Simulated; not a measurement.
# Ni4C8Ce4, PBE: a self-consistent calculation at fixed positions

Program: an electronic-structure code (development build), plane waves with its own PAW datasets. The cell is a known structure type with other elements put in, then strained and with its atoms displaced. It was generated, and needn't be a real material.

## Input

Lengths are in Å, energies in eV and positions fractional. Keys for the starting density, mixing and convergence are left out.

```yaml
crystal:
  lattice:
    - [3.860939, -0.062739, -0.053042]
    - [-0.062739, 3.95124, -0.034207]
    - [-0.206248, -0.133009, 15.219499]
  atoms:
    - { symbol: Ni, position: [0.15774, 0.167367, 0.592841] }
    - { symbol: Ni, position: [0.826519, 0.127235, 0.33889] }
    - { symbol: Ni, position: [0.850095, 0.867742, 0.092155] }
    - { symbol: Ni, position: [0.170256, 0.848669, 0.848246] }
    - { symbol: C, position: [0.127356, 0.166677, 0.459091] }
    - { symbol: C, position: [0.846402, 0.128107, 0.2085] }
    - { symbol: C, position: [0.87022, 0.846808, 0.962185] }
    - { symbol: C, position: [0.151181, 0.836132, 0.710534] }
    - { symbol: C, position: [0.148406, 0.660639, 0.637684] }
    - { symbol: C, position: [0.3665, 0.16346, 0.392636] }
    - { symbol: C, position: [0.855211, 0.348844, 0.136713] }
    - { symbol: C, position: [0.6484, 0.856066, 0.885416] }
    - { symbol: Ce, position: [0.343019, 0.340371, 0.001268] }
    - { symbol: Ce, position: [0.654725, 0.363698, 0.749291] }
    - { symbol: Ce, position: [0.642838, 0.651879, 0.498203] }
    - { symbol: Ce, position: [0.332497, 0.666284, 0.245881] }
kpoints:
  mp_grid: { grid: [5, 5, 2], shift: [0.0, 0.5, 0.0] }
magnetization:
  spin_polarized: false
scf:
  occupations: { method: gaussian, width: 0.1115 }
  lower_state_search: "off"
hamiltonian:
  pseudopotentials: { kind: paw }
  xc: pbe
basis:
  ecutwfc: 420
```

## Result

- Free energy: -51670.6421 eV per cell, -3229.4151 eV per atom (its zero depends on the PAW datasets)
- Energy extrapolated to zero smearing: -51670.5305 eV per cell
- Valence electrons: 152
- k-points at the start of the run: 26
- Spin: not polarised

Electrons near each atom are the smooth valence density's integral over a sphere (radii in Å: Ni 1.38, C 1.06, Ce 1.40). The spheres may overlap, only waves up to 11 Å⁻¹ are summed, and the values aren't ionic charges.

| Atom | Electrons |
|---|---|
| Ni 1 | 17.90 |
| Ni 2 | 18.01 |
| Ni 3 | 18.10 |
| Ni 4 | 18.08 |
| C 5 | 4.08 |
| C 6 | 4.09 |
| C 7 | 4.03 |
| C 8 | 4.23 |
| C 9 | 4.24 |
| C 10 | 4.06 |
| C 11 | 4.03 |
| C 12 | 4.03 |
| Ce 13 | 9.32 |
| Ce 14 | 9.31 |
| Ce 15 | 9.32 |
| Ce 16 | 9.31 |

Long-wave Fourier components of the smooth valence density, as its integral over the cell times exp(-iG·r), in electrons:

| h k l | d, Å | Re | Im |
|---|---|---|---|
| 0 0 1 | 15.213 | 1.13 | -0.64 |
| 0 0 2 | 7.607 | 0.69 | -0.55 |
| 0 0 3 | 5.071 | -0.12 | 1.76 |
| 0 1 0 | 3.949 | 28.7 | 0.20 |
| 1 0 0 | 3.858 | 23.9 | -0.75 |
| 0 1 -1 | 3.839 | 9.99 | 30.9 |
| 0 1 1 | 3.806 | -5.22 | 22.3 |
| 0 0 4 | 3.803 | -20.7 | -29.0 |
| 1 0 -1 | 3.765 | -27.2 | 7.60 |
| 1 0 1 | 3.716 | 30.5 | 6.37 |
| 0 1 -2 | 3.531 | 3.49 | -9.02 |
| 1 0 -2 | 3.480 | 0.63 | 7.13 |
| 0 1 2 | 3.479 | -2.64 | 5.95 |
| 1 0 2 | 3.403 | -0.30 | -10.3 |

This state isn't known to be the ground state.
